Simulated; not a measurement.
# Cr4S8Cd2Se, a composed functional: a self-consistent calculation at fixed positions

Program: an electronic-structure code (development build), plane waves with its own PAW datasets. The cell is a crystal's, with a point defect. It was generated, and needn't be a real material.

## Input

Lengths are in Å, energies in eV and positions fractional. Keys for the starting density, mixing and convergence are left out.

```yaml
crystal:
  lattice:
    - [-0.058463, 5.336667, 5.434371]
    - [5.173494, 0.102017, 5.27389]
    - [5.209758, 5.21245, 0.065754]
  atoms:
    - { symbol: Cr, position: [0.634484, 0.604098, 0.647225] }
    - { symbol: Cr, position: [0.133869, 0.614194, 0.638497] }
    - { symbol: Cr, position: [0.625858, 0.631002, 0.111825] }
    - { symbol: Cr, position: [0.615795, 0.12258, 0.618134] }
    - { symbol: S, position: [0.389537, 0.394495, 0.385397] }
    - { symbol: S, position: [0.40783, 0.872589, 0.856623] }
    - { symbol: S, position: [0.38352, 0.392202, 0.838408] }
    - { symbol: S, position: [0.874873, 0.41809, 0.859002] }
    - { symbol: S, position: [0.829468, 0.381098, 0.401714] }
    - { symbol: S, position: [0.85197, 0.867387, 0.853348] }
    - { symbol: S, position: [0.379718, 0.826634, 0.386968] }
    - { symbol: S, position: [0.876293, 0.858021, 0.396821] }
    - { symbol: Cd, position: [0.003482, 0.007952, 0.988026] }
    - { symbol: Cd, position: [0.266792, 0.249048, 0.232706] }
    - { symbol: Se, position: [0.442545, 0.004684, 0.008189] }
kpoints:
  mp_grid: { grid: [3, 3, 3], shift: [0.0, 0.0, 0.5] }
magnetization:
  spin_polarized: false
scf:
  occupations: { method: fermi_dirac }
  lower_state_search: "off"
hamiltonian:
  pseudopotentials: { kind: paw }
  xc: { exchange: { pbe: 0.39, rpbe: 0.61 }, correlation: vwn5 }
basis:
  ecutwfc: 420
```

## Result

- Free energy: -43131.2186 eV per cell, -2875.4146 eV per atom (its zero depends on the PAW datasets)
- Energy extrapolated to zero smearing: -43130.7831 eV per cell
- Valence electrons: 160
- k-points at the start of the run: 14
- Spin: not polarised

Electrons near each atom are the smooth valence density's integral over a sphere (radii in Å: Cr 1.40, S 1.32, Cd 1.40, Se 1.40). The spheres may overlap, only waves up to 11 Å⁻¹ are summed, and the values aren't ionic charges.

| Atom | Electrons |
|---|---|
| Cr 1 | 13.14 |
| Cr 2 | 13.26 |
| Cr 3 | 13.53 |
| Cr 4 | 13.45 |
| S 5 | 5.42 |
| S 6 | 5.86 |
| S 7 | 5.61 |
| S 8 | 5.49 |
| S 9 | 5.34 |
| S 10 | 5.47 |
| S 11 | 5.53 |
| S 12 | 5.36 |
| Cd 13 | 18.83 |
| Cd 14 | 18.91 |
| Se 15 | 16.06 |

Long-wave Fourier components of the smooth valence density, as its integral over the cell times exp(-iG·r), in electrons:

| h k l | d, Å | Re | Im |
|---|---|---|---|
| 1 0 0 | 6.198 | -18.3 | -3.13 |
| 1 1 1 | 6.107 | -16.5 | -9.34 |
| 0 0 1 | 6.007 | 15.0 | 6.09 |
| 0 1 0 | 5.953 | 9.76 | 0.55 |
| 1 1 0 | 5.317 | -13.0 | -3.65 |
| 0 1 1 | 5.220 | 13.3 | -2.72 |
| 1 0 1 | 5.220 | -13.8 | -3.24 |
| 2 1 1 | 3.807 | 41.4 | 9.82 |
| 1 0 -1 | 3.759 | 19.6 | -8.16 |
| 1 -1 0 | 3.698 | 19.4 | -6.59 |
| 1 2 1 | 3.692 | 19.7 | -5.73 |
| 1 1 2 | 3.684 | 18.9 | 0.28 |
| 0 1 -1 | 3.648 | 42.1 | 2.72 |
| 2 1 0 | 3.251 | 39.9 | 31.3 |

This state isn't known to be the ground state.
